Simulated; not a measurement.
# AuCrS2, r2SCAN: a self-consistent calculation at fixed positions

Program: an electronic-structure code (development build), plane waves with its own PAW datasets. The cell is strained, with displaced atoms. It was generated, and needn't be a real material.

## Input

Lengths are in Å, energies in eV and positions fractional. Keys for the starting density, mixing and convergence are left out.

```yaml
crystal:
  lattice:
    - [1.794751, 3.168129, 0.034101]
    - [-1.621364, 3.068024, 0.013664]
    - [-1.637173, 1.04596, 7.55693]
  atoms:
    - { symbol: Au, position: [0.854885, 0.260851, 0.504229] }
    - { symbol: Cr, position: [0.344093, 0.303153, 0.990647] }
    - { symbol: S, position: [0.882011, 0.161838, 0.794046] }
    - { symbol: S, position: [0.768716, 0.563547, 0.164506] }
kpoints:
  mp_grid: { grid: [6, 6, 3], shift: [0.0, 0.5, 0.0] }
magnetization:
  spin_polarized: false
scf:
  occupations: { method: fermi_dirac, width: 0.0128 }
  lower_state_search: "off"
hamiltonian:
  pseudopotentials: { kind: paw }
  xc: r2scan
basis:
  ecutwfc: 500
```

## Result

- Free energy: -18358.0309 eV per cell, -4589.5077 eV per atom (its zero depends on the PAW datasets)
- Energy extrapolated to zero smearing: -18358.0291 eV per cell
- Valence electrons: 45
- k-points at the start of the run: 54
- Spin: not polarised

Electrons near each atom are the smooth valence density's integral over a sphere (radii in Å: Au 1.40, Cr 1.40, S 1.32). The spheres may overlap, only waves up to 11 Å⁻¹ are summed, and the values aren't ionic charges.

| Atom | Electrons |
|---|---|
| Au 1 | 17.83 |
| Cr 2 | 13.35 |
| S 3 | 5.50 |
| S 4 | 5.40 |

Long-wave Fourier components of the smooth valence density, as its integral over the cell times exp(-iG·r), in electrons:

| h k l | d, Å | Re | Im |
|---|---|---|---|
| 0 0 1 | 7.558 | -0.43 | 1.77 |
| 0 0 2 | 3.779 | 19.7 | -0.79 |
| 1 1 0 | 3.079 | 4.42 | -3.43 |
| 1 0 0 | 3.046 | 4.24 | 5.96 |
| 1 1 1 | 3.014 | -15.9 | 17.3 |
| 1 0 -1 | 2.948 | -12.2 | -16.4 |
| 0 1 1 | 2.898 | 0.63 | 5.54 |
| 0 1 0 | 2.832 | -4.59 | -20.6 |
| 1 0 1 | 2.717 | -10.2 | -12.9 |
| 1 1 -1 | 2.712 | -11.9 | 10.1 |
| 0 1 2 | 2.595 | -1.55 | -15.1 |
| 1 1 2 | 2.585 | -0.91 | 1.92 |
| 1 0 -2 | 2.521 | -1.84 | -0.39 |
| 0 0 3 | 2.519 | -5.06 | 0.94 |

This state isn't known to be the ground state.
